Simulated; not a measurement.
# NNb, r2SCAN0: a self-consistent calculation at fixed positions

Program: an electronic-structure code (development build), plane waves with its own PAW datasets. The cell is a known structure type with other elements put in, at an estimated volume. It was generated, and needn't be a real material.

## Input

Lengths are in Å, energies in eV and positions fractional. Keys for the starting density, mixing and convergence are left out.

```yaml
crystal:
  lattice:
    - [2.90525794, 0.0, 0.0]
    - [0.0, 2.90525794, 0.0]
    - [0.0, 0.0, 3.24307911]
  atoms:
    - { symbol: "N", position: [0.5, 0.5, 0.5] }
    - { symbol: Nb, position: [0.0, 0.0, 0.0], spin: 1.0 }
kpoints:
  mp_grid: { grid: [6, 6, 6], shift: [0, 0, 0] }
magnetization:
  spin_polarized: true
scf:
  occupations: { method: fermi_dirac }
hamiltonian:
  pseudopotentials: { kind: paw }
  xc: r2scan0
basis:
  ecutwfc: 500
```

## Result

- Free energy: -4946.5660 eV per cell, -2473.2830 eV per atom (its zero depends on the PAW datasets)
- Energy extrapolated to zero smearing: -4946.5653 eV per cell
- Valence electrons: 18
- k-points at the start of the run: 40
- Spin: collinear, with every site's spin moment under 0.01 μB

Electrons near each atom are the smooth valence density's integral over a sphere (radii in Å: N 1.02, Nb 1.40). The spheres may overlap, only waves up to 11 Å⁻¹ are summed, and the values aren't ionic charges.

| Atom | Electrons |
|---|---|
| N 1 | 4.64 |
| Nb 2 | 10.96 |

Long-wave Fourier components of the smooth valence density, as the integral over the cell of the density times exp(-iG·r), in electrons:

| h k l | d, Å | Re | Im |
|---|---|---|---|
| 0 0 1 | 3.243 | 3.59 | 0.00 |
| 0 1 0 | 2.905 | 3.09 | 0.00 |
| 1 0 0 | 2.905 | 3.09 | 0.00 |
| 0 1 1 | 2.164 | 6.53 | 0.00 |
| 0 1 -1 | 2.164 | 6.53 | 0.00 |
| 1 0 1 | 2.164 | 6.53 | 0.00 |
| 1 0 -1 | 2.164 | 6.53 | 0.00 |
| 1 1 0 | 2.054 | 5.86 | 0.00 |
| 1 -1 0 | 2.054 | 5.86 | 0.00 |
| 1 1 1 | 1.735 | 1.21 | 0.00 |
| 1 1 -1 | 1.735 | 1.21 | 0.00 |
| 1 -1 1 | 1.735 | 1.21 | 0.00 |
| 1 -1 -1 | 1.735 | 1.21 | 0.00 |
| 0 0 2 | 1.621 | 3.71 | 0.00 |

This state isn't known to be the ground state.
